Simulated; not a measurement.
# La6Br4Ge6, r2SCAN: a self-consistent calculation at fixed positions

Program: an electronic-structure code (development build), plane waves with its own PAW datasets. The cell is a slab in vacuum. It was generated, and needn't be a real material.

## Input

Lengths are in Å, energies in eV and positions fractional. Keys for the starting density, mixing and convergence are left out.

```yaml
crystal:
  lattice:
    - [4.458288, 0.0, 0.0]
    - [0.111342, -11.016324, 0.0]
    - [0.0, 0.0, 24.65210456]
  atoms:
    - { symbol: La, position: [0.363616, 0.49652, 0.34479815] }
    - { symbol: La, position: [0.400106, 0.556357, 0.51342977] }
    - { symbol: La, position: [0.419241, 0.908072, 0.56165119] }
    - { symbol: La, position: [0.93088, 0.22981, 0.65520185] }
    - { symbol: La, position: [0.372674, 0.847725, 0.40270738] }
    - { symbol: La, position: [0.396761, 0.193317, 0.44825166] }
    - { symbol: Br, position: [0.432509, 0.681604, 0.62202685] }
    - { symbol: Br, position: [0.927371, 0.457717, 0.59181916] }
    - { symbol: Ge, position: [0.906849, 0.99693, 0.47926854] }
    - { symbol: Ge, position: [0.862791, 0.060898, 0.37566045] }
    - { symbol: Br, position: [0.943899, 0.950016, 0.64226865] }
    - { symbol: Br, position: [0.429763, 0.183025, 0.57416727] }
    - { symbol: Ge, position: [0.872614, 0.641878, 0.41141155] }
    - { symbol: Ge, position: [0.886504, 0.41466, 0.44604776] }
    - { symbol: Ge, position: [0.907201, 0.768179, 0.49649467] }
    - { symbol: Ge, position: [0.840382, 0.289942, 0.3585224] }
kpoints:
  mp_grid: { grid: [4, 2, 1], shift: [0.5, 0.5, 0.0] }
magnetization:
  spin_polarized: false
scf:
  occupations: { method: cold, width: 0.1108 }
  lower_state_search: "off"
hamiltonian:
  pseudopotentials: { kind: paw }
  xc: r2scan
efield:
  axis: 3
  dipole_correction: true
basis:
  ecutwfc: 500
```

## Result

- Free energy: -74593.6475 eV per cell, -4662.1030 eV per atom (its zero depends on the PAW datasets)
- Energy extrapolated to zero smearing: -74593.6397 eV per cell
- Valence electrons: 178
- k-points at the start of the run: 4
- Spin: not polarised

Electrons near each atom are the smooth valence density's integral over a sphere (radii in Å: La 1.40, Br 1.40, Ge 1.40). The spheres may overlap, only waves up to 11 Å⁻¹ are summed, and the values aren't ionic charges.

| Atom | Electrons |
|---|---|
| La 1 | 8.15 |
| La 2 | 8.14 |
| La 3 | 8.22 |
| La 4 | 8.11 |
| La 5 | 8.17 |
| La 6 | 8.20 |
| Br 7 | 6.15 |
| Br 8 | 6.16 |
| Ge 9 | 13.04 |
| Ge 10 | 12.89 |
| Br 11 | 6.16 |
| Br 12 | 6.20 |
| Ge 13 | 13.00 |
| Ge 14 | 12.98 |
| Ge 15 | 13.07 |
| Ge 16 | 12.91 |

Long-wave Fourier components of the smooth valence density, as the integral over the cell of the density times exp(-iG·r), in electrons:

| h k l | d, Å | Re | Im |
|---|---|---|---|
| 0 0 1 | 24.652 | -145 | -22.3 |
| 0 0 2 | 12.326 | 67.8 | 34.4 |
| 0 1 0 | 11.016 | 3.65 | -2.83 |
| 0 1 1 | 10.058 | -9.42 | 4.22 |
| 0 1 -1 | 10.058 | 1.25 | -11.8 |
| 0 0 3 | 8.217 | 2.32 | -32.1 |
| 0 1 2 | 8.214 | 11.9 | 8.52 |
| 0 1 -2 | 8.214 | -2.94 | 25.4 |
| 0 1 3 | 6.587 | -8.44 | -21.6 |
| 0 1 -3 | 6.587 | 1.10 | -26.3 |
| 0 0 4 | 6.163 | -30.5 | 19.7 |
| 0 2 0 | 5.508 | 4.33 | -0.18 |
| 0 1 4 | 5.378 | 1.71 | 20.6 |
| 0 1 -4 | 5.378 | 3.00 | 15.8 |

This state isn't known to be the ground state.
